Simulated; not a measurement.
# SnSe4Cu2Hg, PBE with spin-orbit coupling: a self-consistent calculation at fixed positions

Program: an electronic-structure code (development build), plane waves with its own PAW datasets. The cell is strained, with displaced atoms. It was generated, and needn't be a real material.

## Input

Lengths are in Å, energies in eV and positions fractional. Keys for the starting density, mixing and convergence are left out.

```yaml
crystal:
  lattice:
    - [-0.002105, 5.899321, -0.006992]
    - [5.903707, -0.002105, -0.000821]
    - [2.951605, 2.955456, -5.781725]
  atoms:
    - { symbol: Sn, position: [0.529513, 0.498365, 0.000389] }
    - { symbol: Se, position: [0.378671, 0.419176, 0.715186] }
    - { symbol: Se, position: [0.582546, 0.117344, 0.266379] }
    - { symbol: Se, position: [0.884209, 0.873627, 0.71874] }
    - { symbol: Se, position: [0.147332, 0.596952, 0.289639] }
    - { symbol: Cu, position: [0.744915, 0.25463, 0.476914] }
    - { symbol: Cu, position: [0.233594, 0.730779, 0.522501] }
    - { symbol: Hg, position: [0.010182, 0.997383, 0.978151] }
kpoints:
  mp_grid: { grid: [4, 4, 3], shift: [0.5, 0.5, 0.0] }
magnetization:
  noncollinear: true
  spin_orbit: true
scf:
  occupations: { method: fermi_dirac }
hamiltonian:
  pseudopotentials: { kind: paw_fr }
  xc: pbe
basis:
  ecutwfc: 420
```

## Result

- Free energy: -55009.8959 eV per cell, -6876.2370 eV per atom (its zero depends on the PAW datasets)
- Energy extrapolated to zero smearing: -55009.8879 eV per cell
- Valence electrons: 136
- k-points at the start of the run: 24
- Spin: spinor wavefunctions, with every site's spin moment under 0.01 μB

Electrons near each atom are the smooth valence density's integral over a sphere (radii in Å: Sn 1.40, Se 1.40, Cu 1.40, Hg 1.40). The spheres may overlap, only waves up to 11 Å⁻¹ are summed, and the values aren't ionic charges.

| Atom | Electrons |
|---|---|
| Sn 1 | 12.38 |
| Se 2 | 15.12 |
| Se 3 | 15.17 |
| Se 4 | 15.18 |
| Se 5 | 15.04 |
| Cu 6 | 18.37 |
| Cu 7 | 18.86 |
| Hg 8 | 18.52 |

Long-wave Fourier components of the smooth valence density, as its integral over the cell times exp(-iG·r), in electrons:

| h k l | d, Å | Re | Im |
|---|---|---|---|
| 0 0 1 | 5.778 | -16.6 | 2.15 |
| 1 0 1 | 5.259 | 5.20 | 10.1 |
| 0 1 1 | 5.258 | 0.86 | -0.56 |
| 0 1 0 | 5.257 | -0.50 | 1.78 |
| 1 0 0 | 5.249 | 3.60 | -3.52 |
| 1 -1 0 | 4.175 | -7.00 | -0.31 |
| 1 1 1 | 4.171 | -7.64 | -5.03 |
| 1 -1 1 | 3.386 | 50.5 | 43.2 |
| 1 1 2 | 3.385 | 53.6 | -39.6 |
| 1 -1 -1 | 3.381 | 52.8 | -49.7 |
| 1 1 0 | 3.379 | 52.6 | 46.9 |
| 1 0 2 | 3.229 | 3.10 | 7.97 |
| 0 1 2 | 3.226 | 11.2 | 1.73 |
| 0 1 -1 | 3.225 | 17.0 | -1.36 |

This state isn't known to be the ground state.
